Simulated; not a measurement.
# Tm3Cl2O4H4S2Rb, PBE: a self-consistent calculation at fixed positions

Program: an electronic-structure code (development build), plane waves with its own PAW datasets. The cell is a stack of two films. It was generated, and needn't be a real material.

## Input

Lengths are in Å, energies in eV and positions fractional. Keys for the starting density, mixing and convergence are left out.

```yaml
crystal:
  lattice:
    - [3.873537, -0.18883, 0.054937]
    - [0.35211, -6.800115, -0.031932]
    - [0.143791, 0.044821, 9.795843]
  atoms:
    - { symbol: Tm, position: [0.454128, 0.988889, 0.327917] }
    - { symbol: Tm, position: [0.009142, 0.487865, 0.202854] }
    - { symbol: Cl, position: [0.981597, 0.844742, 0.496321] }
    - { symbol: Cl, position: [0.471882, 0.62061, 0.03523] }
    - { symbol: O, position: [0.969876, 0.850892, 0.204513] }
    - { symbol: O, position: [0.495748, 0.590153, 0.307266] }
    - { symbol: H, position: [0.983888, 0.909433, 0.133796] }
    - { symbol: H, position: [0.478285, 0.534655, 0.385058] }
    - { symbol: O, position: [0.97485, 0.224629, 0.348686] }
    - { symbol: O, position: [0.474892, 0.225106, 0.170978] }
    - { symbol: H, position: [0.991331, 0.300386, 0.420218] }
    - { symbol: H, position: [0.469475, 0.174293, 0.102883] }
    - { symbol: Tm, position: [0.384184, 0.302042, 0.880256] }
    - { symbol: S, position: [0.920547, 0.432807, 0.708186] }
    - { symbol: S, position: [0.389315, 0.036762, 0.678985] }
    - { symbol: Rb, position: [0.912928, 0.811119, 0.887038] }
kpoints:
  mp_grid: { grid: [5, 3, 2], shift: [0.0, 0.5, 0.0] }
magnetization:
  spin_polarized: false
scf:
  occupations: { method: fermi_dirac }
  lower_state_search: "off"
hamiltonian:
  pseudopotentials: { kind: paw }
  xc: pbe
basis:
  ecutwfc: 420
```

## Result

- Free energy: -48305.5590 eV per cell, -3019.0974 eV per atom (its zero depends on the PAW datasets)
- Energy extrapolated to zero smearing: -48304.8693 eV per cell
- Valence electrons: 132
- k-points at the start of the run: 16
- Spin: not polarised

Electrons near each atom are the smooth valence density's integral over a sphere (radii in Å: Tm 1.40, Cl 1.28, O 0.95, H 0.66, S 1.32, Rb 1.40). The spheres may overlap, only waves up to 11 Å⁻¹ are summed, and the values aren't ionic charges.

| Atom | Electrons |
|---|---|
| Tm 1 | 20.79 |
| Tm 2 | 20.93 |
| Cl 3 | 6.22 |
| Cl 4 | 6.40 |
| O 5 | 6.02 |
| O 6 | 5.99 |
| H 7 | 1.62 |
| H 8 | 1.40 |
| O 9 | 5.96 |
| O 10 | 6.07 |
| H 11 | 1.34 |
| H 12 | 1.86 |
| Tm 13 | 20.95 |
| S 14 | 5.16 |
| S 15 | 5.08 |
| Rb 16 | 7.59 |

Long-wave Fourier components of the smooth valence density, as its integral over the cell times exp(-iG·r), in electrons:

| h k l | d, Å | Re | Im |
|---|---|---|---|
| 0 0 1 | 9.792 | 12.9 | -34.5 |
| 0 1 0 | 6.775 | -4.30 | -11.4 |
| 0 1 -1 | 5.601 | -32.2 | -8.19 |
| 0 1 1 | 5.542 | -12.3 | -9.72 |
| 0 0 2 | 4.896 | -34.2 | 24.2 |
| 0 1 -2 | 3.990 | -6.24 | -8.17 |
| 0 1 2 | 3.947 | 15.8 | 23.0 |
| 1 0 0 | 3.857 | -7.56 | -15.2 |
| 1 0 1 | 3.626 | -2.04 | -12.0 |
| 1 0 -1 | 3.553 | -5.58 | 0.58 |
| 1 1 0 | 3.507 | -32.8 | 13.9 |
| 0 2 0 | 3.387 | 11.2 | 16.5 |
| 1 1 1 | 3.324 | -15.9 | 34.4 |
| 1 1 -1 | 3.280 | 10.6 | 7.63 |

This state isn't known to be the ground state.
